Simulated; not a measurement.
# Rh4K2O6, r2SCAN: a self-consistent calculation at fixed positions

Program: an electronic-structure code (development build), plane waves with its own PAW datasets. The cell is a known structure type with other elements put in, at an estimated volume. It was generated, and needn't be a real material.

## Input

Lengths are in Å, energies in eV and positions fractional. Keys for the starting density, mixing and convergence are left out.

```yaml
crystal:
  lattice:
    - [3.0581345, 5.29684143, 0.0]
    - [-3.0581345, 5.29684143, 0.0]
    - [-3.0581345, 1.76561009, 6.30359321]
  atoms:
    - { symbol: Rh, position: [0.0, 0.5, 0.0] }
    - { symbol: Rh, position: [0.5, 0.0, 0.0] }
    - { symbol: Rh, position: [0.5, 0.5, 0.0] }
    - { symbol: Rh, position: [0.0, 0.0, 0.0] }
    - { symbol: K, position: [0.1686, 0.6628, 0.5058] }
    - { symbol: K, position: [0.8314, 0.3372, 0.4942] }
    - { symbol: O, position: [0.1224, 0.7552, 0.8497] }
    - { symbol: O, position: [0.1224, 0.2727, 0.8497] }
    - { symbol: O, position: [0.6049, 0.2727, 0.8497] }
    - { symbol: O, position: [0.8776, 0.2448, 0.1503] }
    - { symbol: O, position: [0.3951, 0.7273, 0.1503] }
    - { symbol: O, position: [0.8776, 0.7273, 0.1503] }
kpoints:
  mp_grid: { grid: [4, 4, 3], shift: [0.0, 0.5, 0.5] }
magnetization:
  spin_polarized: false
scf:
  occupations: { method: fermi_dirac, width: 0.0738 }
  lower_state_search: "off"
hamiltonian:
  pseudopotentials: { kind: paw }
  xc: r2scan
basis:
  ecutwfc: 500
```

## Result

- Free energy: -32154.1749 eV per cell, -2679.5146 eV per atom (its zero depends on the PAW datasets)
- Energy extrapolated to zero smearing: -32154.1282 eV per cell
- Valence electrons: 122
- k-points at the start of the run: 16
- Spin: not polarised

Electrons near each atom are the smooth valence density's integral over a sphere (radii in Å: Rh 1.40, K 1.40, O 0.95). The spheres may overlap, only waves up to 11 Å⁻¹ are summed, and the values aren't ionic charges.

| Atom | Electrons |
|---|---|
| Rh 1 | 16.63 |
| Rh 2 | 16.63 |
| Rh 3 | 16.63 |
| Rh 4 | 16.60 |
| K 5 | 7.85 |
| K 6 | 7.85 |
| O 7 | 5.73 |
| O 8 | 5.73 |
| O 9 | 5.73 |
| O 10 | 5.73 |
| O 11 | 5.73 |
| O 12 | 5.73 |

Long-wave Fourier components of the smooth valence density, as its integral over the cell times exp(-iG·r), in electrons:

| h k l | d, Å | Re | Im |
|---|---|---|---|
| 0 0 1 | 6.304 | 65.1 | 0.00 |
| 0 1 1 | 5.101 | 13.9 | 0.00 |
| 1 0 0 | 5.101 | 13.9 | 0.00 |
| 1 1 0 | 5.101 | 13.9 | 0.00 |
| 0 1 0 | 4.621 | -9.75 | 0.00 |
| 1 0 -1 | 4.621 | -9.75 | 0.00 |
| 1 1 1 | 4.621 | -9.75 | 0.00 |
| 0 1 2 | 3.527 | 4.34 | 0.00 |
| 1 0 1 | 3.527 | 4.34 | 0.00 |
| 1 1 -1 | 3.527 | 4.34 | 0.00 |
| 0 0 2 | 3.152 | 45.1 | 0.00 |
| 0 1 -1 | 3.078 | -2.71 | 0.00 |
| 1 0 -2 | 3.078 | -2.71 | 0.00 |
| 1 1 2 | 3.078 | -2.71 | 0.00 |

This state isn't known to be the ground state.
